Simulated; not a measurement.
# Ru2Sn8Li2, a composed functional: a self-consistent calculation at fixed positions

Program: an electronic-structure code (development build), plane waves with its own PAW datasets. The cell is a known structure type with other elements put in, then strained and with its atoms displaced. It was generated, and needn't be a real material.

## Input

Lengths are in Å, energies in eV and positions fractional. Keys for the starting density, mixing and convergence are left out.

```yaml
crystal:
  lattice:
    - [0.056981, 6.565974, -0.039179]
    - [6.589025, 0.056981, 0.013136]
    - [3.311708, 3.345165, -5.666202]
  atoms:
    - { symbol: Ru, position: [0.252973, 0.259933, 0.509055] }
    - { symbol: Ru, position: [0.754477, 0.738399, 0.555938] }
    - { symbol: Sn, position: [0.762185, 0.543623, 0.240654] }
    - { symbol: Sn, position: [0.52894, 0.054257, 0.239373] }
    - { symbol: Sn, position: [0.014903, 0.20988, 0.28595] }
    - { symbol: Sn, position: [0.201813, 0.657049, 0.313551] }
    - { symbol: Sn, position: [0.823781, 0.277418, 0.726293] }
    - { symbol: Sn, position: [0.979811, 0.772526, 0.761346] }
    - { symbol: Sn, position: [0.47454, 0.995256, 0.720473] }
    - { symbol: Sn, position: [0.312933, 0.4839, 0.68814] }
    - { symbol: Li, position: [0.93943, 0.939555, 0.093017] }
    - { symbol: Li, position: [0.535675, 0.532154, 0.032163] }
kpoints:
  mp_grid: { grid: [3, 3, 3], shift: [0.0, 0.0, 0.0] }
magnetization:
  spin_polarized: false
scf:
  occupations: { method: gaussian, width: 0.0128 }
  lower_state_search: "off"
hamiltonian:
  pseudopotentials: { kind: paw }
  xc: { exchange: rpbe, correlation: lda }
basis:
  ecutwfc: 420
```

## Result

- Free energy: -61000.6176 eV per cell, -5083.3848 eV per atom (its zero depends on the PAW datasets)
- Energy extrapolated to zero smearing: -61000.6171 eV per cell
- Valence electrons: 150
- k-points at the start of the run: 14
- Spin: not polarised

Electrons near each atom are the smooth valence density's integral over a sphere (radii in Å: Ru 1.40, Sn 1.40, Li 1.40). The spheres may overlap, only waves up to 11 Å⁻¹ are summed, and the values aren't ionic charges.

| Atom | Electrons |
|---|---|
| Ru 1 | 15.51 |
| Ru 2 | 15.20 |
| Sn 3 | 12.47 |
| Sn 4 | 12.30 |
| Sn 5 | 12.36 |
| Sn 6 | 12.51 |
| Sn 7 | 12.45 |
| Sn 8 | 12.44 |
| Sn 9 | 12.33 |
| Sn 10 | 12.40 |
| Li 11 | 3.01 |
| Li 12 | 3.01 |

Long-wave Fourier components of the smooth valence density, as its integral over the cell times exp(-iG·r), in electrons:

| h k l | d, Å | Re | Im |
|---|---|---|---|
| 1 0 1 | 5.707 | -2.35 | 7.11 |
| 0 1 0 | 5.703 | -6.09 | -1.62 |
| 0 1 1 | 5.682 | 0.38 | 6.20 |
| 0 0 1 | 5.653 | -35.5 | 3.68 |
| 1 0 0 | 5.648 | 5.30 | 2.31 |
| 1 1 1 | 4.691 | 5.37 | -3.26 |
| 1 -1 0 | 4.611 | 2.03 | 0.86 |
| 1 1 2 | 3.620 | -10.6 | 11.1 |
| 1 1 0 | 3.600 | -21.9 | 5.91 |
| 1 -1 1 | 3.593 | -13.6 | -2.93 |
| 1 -1 -1 | 3.553 | -14.7 | -11.1 |
| 0 2 1 | 3.294 | -5.21 | -6.16 |
| 1 0 2 | 3.285 | 5.30 | 4.24 |
| 2 0 1 | 3.282 | 1.20 | -3.13 |

This state isn't known to be the ground state.
